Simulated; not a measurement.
# F4NYb5, r2SCAN: a self-consistent calculation at fixed positions

Program: an electronic-structure code (development build), plane waves with its own PAW datasets. The system is an isolated atom, molecule or cluster in a periodic box.

## Input

Lengths are in Å, energies in eV and positions fractional. Keys for the starting density, mixing and convergence are left out.

```yaml
crystal:
  lattice:
    - [13.154074, 0.0, 0.0]
    - [0.0, 13.543205, 0.0]
    - [0.0, 0.0, 12.914222]
  atoms:
    - { symbol: F, position: [0.43246628, 0.662154664, 0.473277627] }
    - { symbol: F, position: [0.570919387, 0.63493505, 0.599999327] }
    - { symbol: "N", position: [0.46871131, 0.483310515, 0.538360446] }
    - { symbol: Yb, position: [0.408504383, 0.630037704, 0.645700007] }
    - { symbol: Yb, position: [0.368667316, 0.337845336, 0.620375978] }
    - { symbol: F, position: [0.652160346, 0.518892656, 0.477148335] }
    - { symbol: Yb, position: [0.630311889, 0.484915841, 0.645471929] }
    - { symbol: F, position: [0.512337672, 0.546539384, 0.354299993] }
    - { symbol: Yb, position: [0.347839654, 0.540405619, 0.397933041] }
    - { symbol: Yb, position: [0.57062549, 0.396631715, 0.394906226] }
kpoints:
  mp_grid: { grid: [1, 1, 1], shift: [0.0, 0.0, 0.0] }
magnetization:
  spin_polarized: false
scf:
  occupations: { method: gaussian, width: 0.1238 }
  lower_state_search: standard
hamiltonian:
  pseudopotentials: { kind: paw }
  xc: r2scan
basis:
  ecutwfc: 500
```

## Result

- Free energy: -72654.9172 eV per cell, -7265.4917 eV per atom (its zero depends on the PAW datasets)
- Energy extrapolated to zero smearing: -72654.8499 eV per cell
- Valence electrons: 153
- k-points at the start of the run: 1
- Spin: not polarised

Electrons near each atom are the smooth valence density's integral over a sphere (radii in Å: F 0.96, N 1.02, Yb 1.40). The spheres may overlap, only waves up to 11 Å⁻¹ are summed, and the values aren't ionic charges.

| Atom | Electrons |
|---|---|
| F 1 | 6.72 |
| F 2 | 6.73 |
| N 3 | 4.59 |
| Yb 4 | 22.04 |
| Yb 5 | 21.96 |
| F 6 | 6.72 |
| Yb 7 | 22.05 |
| F 8 | 6.73 |
| Yb 9 | 22.07 |
| Yb 10 | 22.05 |

Long-wave Fourier components of the smooth valence density, as its integral over the cell times exp(-iG·r), in electrons:

| h k l | d, Å | Re | Im |
|---|---|---|---|
| 0 1 0 | 13.543 | -120 | 0.33 |
| 1 0 0 | 13.154 | -114 | -16.3 |
| 0 0 1 | 12.914 | -111 | 22.2 |
| 1 1 0 | 9.436 | 94.5 | 3.02 |
| 1 -1 0 | 9.436 | 82.7 | 7.63 |
| 0 1 1 | 9.346 | 83.6 | -11.4 |
| 0 1 -1 | 9.346 | 90.1 | 11.1 |
| 1 0 1 | 9.215 | 85.5 | -3.22 |
| 1 0 -1 | 9.215 | 81.0 | 27.2 |
| 1 1 1 | 7.619 | -56.2 | -4.44 |
| 1 1 -1 | 7.619 | -80.4 | -1.74 |
| 1 -1 1 | 7.619 | -60.7 | 10.7 |
| 1 -1 -1 | 7.619 | -60.1 | -22.3 |
| 0 2 0 | 6.772 | 48.2 | -5.03 |

This state isn't known to be the ground state.
